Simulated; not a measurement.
# PrPb, PBE: a self-consistent calculation at fixed positions

Program: an electronic-structure code (development build), plane waves with its own PAW datasets. The cell is a known structure type with other elements put in, then strained and with its atoms displaced. It was generated, and needn't be a real material.

## Input

Lengths are in Å, energies in eV and positions fractional. Keys for the starting density, mixing and convergence are left out.

```yaml
crystal:
  lattice:
    - [4.040514, 0.015442, -0.030909]
    - [0.015442, 4.021183, -0.006454]
    - [-0.030909, -0.006454, 4.062181]
  atoms:
    - { symbol: Pr, position: [0.52048, 0.580587, 0.474388] }
    - { symbol: Pb, position: [0.031076, 0.002145, 0.062278] }
kpoints:
  mp_grid: { grid: [5, 5, 5], shift: [0.0, 0.5, 0.0] }
magnetization:
  spin_polarized: false
scf:
  occupations: { method: fermi_dirac }
  lower_state_search: "off"
hamiltonian:
  pseudopotentials: { kind: paw }
  xc: pbe
basis:
  ecutwfc: 420
```

## Result

- Free energy: -18841.0476 eV per cell, -9420.5238 eV per atom (its zero depends on the PAW datasets)
- Energy extrapolated to zero smearing: -18840.8050 eV per cell
- Valence electrons: 27
- k-points at the start of the run: 63
- Spin: not polarised

Electrons near each atom are the smooth valence density's integral over a sphere (radii in Å: Pr 1.40, Pb 1.40). The spheres may overlap, only waves up to 11 Å⁻¹ are summed, and the values aren't ionic charges.

| Atom | Electrons |
|---|---|
| Pr 1 | 10.40 |
| Pb 2 | 12.12 |

Long-wave Fourier components of the smooth valence density, as its integral over the cell times exp(-iG·r), in electrons:

| h k l | d, Å | Re | Im |
|---|---|---|---|
| 0 0 1 | 4.062 | 1.25 | -5.03 |
| 1 0 0 | 4.040 | 1.77 | -0.89 |
| 0 1 0 | 4.021 | 2.90 | 3.69 |
| 1 0 -1 | 2.886 | 12.1 | -0.12 |
| 0 1 -1 | 2.862 | 10.7 | -0.63 |
| 1 1 0 | 2.861 | 11.1 | -4.57 |
| 0 1 1 | 2.853 | 11.4 | -4.55 |
| 1 0 1 | 2.843 | 11.0 | -3.71 |
| 1 -1 0 | 2.839 | 11.7 | 0.64 |
| 1 1 -1 | 2.353 | 2.70 | 3.68 |
| 1 -1 -1 | 2.336 | 1.66 | 0.32 |
| 1 1 1 | 2.325 | 1.15 | -1.35 |
| 1 -1 1 | 2.318 | 1.29 | -4.75 |
| 0 0 2 | 2.031 | 5.52 | -2.20 |

This state isn't known to be the ground state.
